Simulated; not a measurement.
# Pd3Pr3Mg3, PBE: a self-consistent calculation at fixed positions

Program: an electronic-structure code (development build), plane waves with its own PAW datasets. The cell is a known structure type with other elements put in, at an estimated volume. It was generated, and needn't be a real material.

## Input

Lengths are in Å, energies in eV and positions fractional. Keys for the starting density, mixing and convergence are left out.

```yaml
crystal:
  lattice:
    - [7.48596749, 0.0, 0.0]
    - [-3.74298375, 6.4830417, 0.0]
    - [0.0, 0.0, 4.03290134]
  atoms:
    - { symbol: Pd, position: [0.3333, 0.6667, 0.5], spin: 1.0 }
    - { symbol: Pd, position: [0.6667, 0.3333, 0.5], spin: 1.0 }
    - { symbol: Pr, position: [0.41365, 0.0, 0.0], spin: 2.0 }
    - { symbol: Pr, position: [0.58635, 0.58635, 0.0], spin: 2.0 }
    - { symbol: Pr, position: [0.0, 0.41365, 0.0], spin: 2.0 }
    - { symbol: Pd, position: [0.0, 0.0, 0.0], spin: 1.0 }
    - { symbol: Mg, position: [0.7574, 0.0, 0.5], spin: 0.0 }
    - { symbol: Mg, position: [0.2426, 0.2426, 0.5], spin: 0.0 }
    - { symbol: Mg, position: [0.0, 0.7574, 0.5], spin: 0.0 }
kpoints:
  mp_grid: { grid: [3, 3, 5], shift: [0.0, 0.0, 0.5] }
magnetization:
  spin_polarized: true
scf:
  occupations: { method: fermi_dirac }
hamiltonian:
  pseudopotentials: { kind: paw }
  xc: pbe
basis:
  ecutwfc: 420
```

## Result

- Free energy: -47499.1404 eV per cell, -5277.6823 eV per atom (its zero depends on the PAW datasets)
- Energy extrapolated to zero smearing: -47498.8303 eV per cell
- Valence electrons: 123
- k-points at the start of the run: 23 (the crystal's symmetry wasn't imposed)
- Spin: collinear
- Total spin moment of the cell: about 7.3 μB

Electrons near each atom are the smooth valence density's integral over a sphere (radii in Å: Pd 1.40, Pr 1.40, Mg 1.40). The spheres may overlap, only waves up to 11 Å⁻¹ are summed, and the values aren't ionic charges. The spin moments are the program's own, from other spheres that don't overlap.

| Atom | Electrons | Spin moment, μB |
|---|---|---|
| Pd 1 | 17.37 | -0.02 |
| Pd 2 | 17.37 | -0.02 |
| Pr 3 | 10.49 | 2.16 |
| Pr 4 | 10.49 | 2.16 |
| Pr 5 | 10.49 | 2.16 |
| Pd 6 | 17.40 | 0.00 |
| Mg 7 | 9.10 | 0.02 |
| Mg 8 | 9.10 | 0.02 |
| Mg 9 | 9.10 | 0.02 |

Long-wave Fourier components of the smooth valence density, as its integral over the cell times exp(-iG·r), in electrons:

| h k l | d, Å | Re | Im |
|---|---|---|---|
| 0 1 0 | 6.483 | 2.41 | 0.00 |
| 1 -1 0 | 6.483 | 2.40 | 0.00 |
| 1 0 0 | 6.483 | 2.41 | 0.00 |
| 0 0 1 | 4.033 | -14.5 | 0.00 |
| 1 -2 0 | 3.743 | 24.4 | 0.84 |
| 1 1 0 | 3.743 | 24.4 | 0.83 |
| 2 -1 0 | 3.743 | 24.4 | -0.84 |
| 0 1 1 | 3.424 | 12.7 | 0.00 |
| 0 1 -1 | 3.424 | 12.7 | 0.00 |
| 1 -1 1 | 3.424 | 12.7 | 0.00 |
| 1 -1 -1 | 3.424 | 12.7 | 0.00 |
| 1 0 1 | 3.424 | 12.7 | 0.00 |
| 1 0 -1 | 3.424 | 12.7 | 0.00 |
| 0 2 0 | 3.241 | 4.77 | 0.00 |

This state isn't known to be the ground state. An open f shell has many self-consistent states, and a run often ends in a higher one.
